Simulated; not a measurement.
# Bi4Ce2Au2, PBE +U: a self-consistent calculation at fixed positions

Program: an electronic-structure code (development build), plane waves with its own PAW datasets. The cell is strained, with displaced atoms. It was generated, and needn't be a real material.

## Input

Lengths are in Å, energies in eV and positions fractional. Keys for the starting density, mixing and convergence are left out.

```yaml
crystal:
  lattice:
    - [4.695327, -0.015536, -0.006776]
    - [-0.015536, 4.69888, -0.026468]
    - [-0.01455, -0.056833, 10.060934]
  atoms:
    - { symbol: Bi, position: [0.203944, 0.267074, 0.809305] }
    - { symbol: Bi, position: [0.692608, 0.764956, 0.174018] }
    - { symbol: Ce, position: [0.730931, 0.689594, 0.768541], spin: 1.0 }
    - { symbol: Ce, position: [0.25569, 0.250607, 0.233275], spin: -1.0 }
    - { symbol: Bi, position: [0.77314, 0.264458, 0.48523] }
    - { symbol: Bi, position: [0.278484, 0.721642, 0.500882] }
    - { symbol: Au, position: [0.770237, 0.263121, 0.985347] }
    - { symbol: Au, position: [0.242934, 0.759656, 0.013668] }
kpoints:
  mp_grid: { grid: [4, 4, 2], shift: [0.5, 0.0, 0.0] }
magnetization:
  spin_polarized: true
scf:
  occupations: { method: fermi_dirac, width: 0.1453 }
hamiltonian:
  pseudopotentials: { kind: paw }
  xc: pbe
  hubbard:
    projectors: all-electron-ortho-atomic
    sites: [{ species: Ce, l: f, u_eff: 5.06 }]
basis:
  ecutwfc: 420
```

## Result

- Free energy: -89038.4844 eV per cell, -11129.8106 eV per atom (its zero depends on the PAW datasets)
- Energy extrapolated to zero smearing: -89038.3703 eV per cell
- Valence electrons: 122
- k-points at the start of the run: 16
- Spin: collinear
- Total spin moment of the cell: about 0.0 μB

Electrons near each atom are the smooth valence density's integral over a sphere (radii in Å: Bi 1.40, Ce 1.40, Au 1.40). The spheres may overlap, only waves up to 11 Å⁻¹ are summed, and the values aren't ionic charges. The spin moments are the program's own, from other spheres that don't overlap.

| Atom | Electrons | Spin moment, μB |
|---|---|---|
| Bi 1 | 12.96 | 0.00 |
| Bi 2 | 12.97 | 0.00 |
| Ce 3 | 9.32 | 0.99 |
| Ce 4 | 9.30 | -1.00 |
| Bi 5 | 12.85 | 0.00 |
| Bi 6 | 12.85 | 0.00 |
| Au 7 | 17.89 | 0.00 |
| Au 8 | 17.89 | 0.00 |

Long-wave Fourier components of the smooth valence density, as its integral over the cell times exp(-iG·r), in electrons:

| h k l | d, Å | Re | Im |
|---|---|---|---|
| 0 0 1 | 10.060 | 22.1 | -0.51 |
| 0 0 2 | 5.030 | 23.0 | 0.81 |
| 0 1 0 | 4.699 | -6.44 | -0.66 |
| 1 0 0 | 4.695 | 0.28 | -0.37 |
| 0 1 -1 | 4.276 | -4.91 | 5.84 |
| 1 0 -1 | 4.260 | -0.50 | -4.72 |
| 1 0 1 | 4.250 | 4.76 | 6.33 |
| 0 1 1 | 4.239 | 9.41 | -3.53 |
| 0 1 -2 | 3.453 | -17.9 | 4.25 |
| 1 0 -2 | 3.437 | -1.25 | -3.40 |
| 1 0 2 | 3.427 | 6.57 | 6.00 |
| 0 1 2 | 3.414 | 16.9 | -0.42 |
| 0 0 3 | 3.353 | -12.8 | -4.64 |
| 1 -1 0 | 3.332 | -16.1 | 8.45 |

This state isn't known to be the ground state. An open f shell has many self-consistent states, and a run often ends in a higher one.
